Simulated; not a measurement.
# NaMnZr2F11Pd, r2SCAN: a self-consistent calculation at fixed positions

Program: an electronic-structure code (development build), plane waves with its own PAW datasets. The cell is a crystal's, with a point defect. It was generated, and needn't be a real material.

## Input

Lengths are in Å, energies in eV and positions fractional. Keys for the starting density, mixing and convergence are left out.

```yaml
crystal:
  lattice:
    - [4.674093, 3.647092, -0.019792]
    - [4.689364, -3.667674, 0.097369]
    - [3.46066, 0.112789, -6.902115]
  atoms:
    - { symbol: Na, position: [0.022569, 0.007034, 0.990872] }
    - { symbol: Mn, position: [0.004317, 0.007776, 0.502495] }
    - { symbol: Zr, position: [0.50951, 0.503112, 0.778527] }
    - { symbol: Zr, position: [0.488655, 0.512334, 0.238066] }
    - { symbol: F, position: [0.497628, 0.505064, 0.492359] }
    - { symbol: F, position: [0.334585, 0.67921, 0.991921] }
    - { symbol: F, position: [0.658856, 0.321479, 0.987479] }
    - { symbol: F, position: [0.255549, 0.27242, 0.353934] }
    - { symbol: F, position: [0.708729, 0.781096, 0.643402] }
    - { symbol: F, position: [0.264562, 0.265405, 0.890958] }
    - { symbol: F, position: [0.75312, 0.714703, 0.101863] }
    - { symbol: F, position: [0.223547, 0.800176, 0.691208] }
    - { symbol: F, position: [0.17764, 0.776734, 0.307774] }
    - { symbol: F, position: [0.787136, 0.192365, 0.314951] }
    - { symbol: F, position: [0.781802, 0.232405, 0.706217] }
    - { symbol: Pd, position: [0.077752, 0.47794, 0.582844] }
kpoints:
  mp_grid: { grid: [4, 3, 3], shift: [0.0, 0.5, 0.0] }
magnetization:
  spin_polarized: false
scf:
  occupations: { method: fermi_dirac }
  lower_state_search: "off"
hamiltonian:
  pseudopotentials: { kind: paw }
  xc: r2scan
basis:
  ecutwfc: 500
```

## Result

- Free energy: -29689.8772 eV per cell, -1855.6173 eV per atom (its zero depends on the PAW datasets)
- Energy extrapolated to zero smearing: -29689.7445 eV per cell
- Valence electrons: 143
- k-points at the start of the run: 19
- Spin: not polarised

Electrons near each atom are the smooth valence density's integral over a sphere (radii in Å: Na 1.40, Mn 1.40, Zr 1.40, F 0.96, Pd 1.40). The spheres may overlap, only waves up to 11 Å⁻¹ are summed, and the values aren't ionic charges.

| Atom | Electrons |
|---|---|
| Na 1 | 8.29 |
| Mn 2 | 13.98 |
| Zr 3 | 10.25 |
| Zr 4 | 10.19 |
| F 5 | 6.81 |
| F 6 | 6.78 |
| F 7 | 6.79 |
| F 8 | 6.78 |
| F 9 | 6.75 |
| F 10 | 6.75 |
| F 11 | 6.75 |
| F 12 | 6.72 |
| F 13 | 6.74 |
| F 14 | 6.70 |
| F 15 | 6.77 |
| Pd 16 | 17.24 |

Long-wave Fourier components of the smooth valence density, as its integral over the cell times exp(-iG·r), in electrons:

| h k l | d, Å | Re | Im |
|---|---|---|---|
| 0 0 1 | 6.928 | -17.5 | 9.78 |
| 0 1 0 | 5.568 | -20.4 | -2.20 |
| 1 0 0 | 5.466 | 7.78 | -8.88 |
| 1 0 1 | 5.141 | -20.3 | 9.81 |
| 0 1 1 | 5.047 | 3.08 | -3.56 |
| 1 1 1 | 4.604 | 6.32 | -11.4 |
| 1 1 0 | 4.202 | 39.6 | 3.82 |
| 0 1 -1 | 3.865 | 2.35 | 6.11 |
| 1 0 -1 | 3.759 | -18.8 | 1.83 |
| 1 -1 0 | 3.656 | 23.1 | 9.05 |
| 1 1 2 | 3.549 | -3.27 | 15.4 |
| 0 0 2 | 3.464 | 11.5 | -6.05 |
| 1 0 2 | 3.453 | 35.6 | -14.5 |
| 0 1 2 | 3.372 | 30.5 | 7.05 |

This state isn't known to be the ground state.
